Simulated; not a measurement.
# La3Ag3In3, a composed functional: a self-consistent calculation at fixed positions

Program: an electronic-structure code (development build), plane waves with its own PAW datasets. The cell is a known structure type with other elements put in, then strained and with its atoms displaced. It was generated, and needn't be a real material.

## Input

Lengths are in Å, energies in eV and positions fractional. Keys for the starting density, mixing and convergence are left out.

```yaml
crystal:
  lattice:
    - [3.78108, 6.518034, -0.005676]
    - [-3.711661, 6.477955, -0.002569]
    - [-0.001904, -0.002916, 4.595123]
  atoms:
    - { symbol: La, position: [0.604126, 0.385052, 0.515595] }
    - { symbol: La, position: [0.410592, 0.991815, 0.499234] }
    - { symbol: La, position: [0.065079, 0.499224, 0.509208] }
    - { symbol: Ag, position: [0.202422, 0.771945, 0.936727] }
    - { symbol: Ag, position: [0.80245, 0.009486, 0.977215] }
    - { symbol: Ag, position: [0.98575, 0.260634, 0.036467] }
    - { symbol: In, position: [0.677203, 0.658306, 0.938007] }
    - { symbol: In, position: [0.316126, 0.359278, 0.964187] }
    - { symbol: In, position: [0.012432, 0.996969, 0.516523] }
kpoints:
  mp_grid: { grid: [3, 3, 4], shift: [0.0, 0.0, 0.0] }
magnetization:
  spin_polarized: false
scf:
  occupations: { method: gaussian, width: 0.0136 }
  lower_state_search: "off"
hamiltonian:
  pseudopotentials: { kind: paw }
  xc:
    exchange: { pbe: { weight: 1.0, kappa: 0.687, mu: 0.1794 } }
    correlation: lyp
basis:
  ecutwfc: 420
```

## Result

- Free energy: -57944.1091 eV per cell, -6438.2343 eV per atom (its zero depends on the PAW datasets)
- Energy extrapolated to zero smearing: -57944.1086 eV per cell
- Valence electrons: 129
- k-points at the start of the run: 19
- Spin: not polarised

Electrons near each atom are the smooth valence density's integral over a sphere (radii in Å: La 1.40, Ag 1.40, In 1.40). The spheres may overlap, only waves up to 11 Å⁻¹ are summed, and the values aren't ionic charges.

| Atom | Electrons |
|---|---|
| La 1 | 8.28 |
| La 2 | 8.27 |
| La 3 | 8.40 |
| Ag 4 | 18.23 |
| Ag 5 | 18.16 |
| Ag 6 | 18.20 |
| In 7 | 11.63 |
| In 8 | 11.85 |
| In 9 | 11.79 |

Long-wave Fourier components of the smooth valence density, as its integral over the cell times exp(-iG·r), in electrons:

| h k l | d, Å | Re | Im |
|---|---|---|---|
| 1 0 0 | 6.521 | 23.4 | -2.50 |
| 1 1 0 | 6.498 | 18.0 | 0.23 |
| 0 1 0 | 6.461 | 9.93 | -5.49 |
| 0 0 1 | 4.595 | 34.2 | 13.0 |
| 2 1 0 | 3.768 | 17.9 | -7.17 |
| 1 0 -1 | 3.759 | 8.10 | 6.50 |
| 1 1 -1 | 3.754 | 11.0 | -1.61 |
| 1 0 1 | 3.754 | 12.8 | 1.47 |
| 1 1 1 | 3.749 | 0.80 | 7.93 |
| 1 -1 0 | 3.746 | 6.27 | 16.8 |
| 0 1 1 | 3.745 | -9.42 | 1.79 |
| 0 1 -1 | 3.744 | 10.0 | 1.63 |
| 1 2 0 | 3.733 | 15.2 | 16.8 |
| 2 0 0 | 3.261 | -4.77 | -2.27 |

This state isn't known to be the ground state.
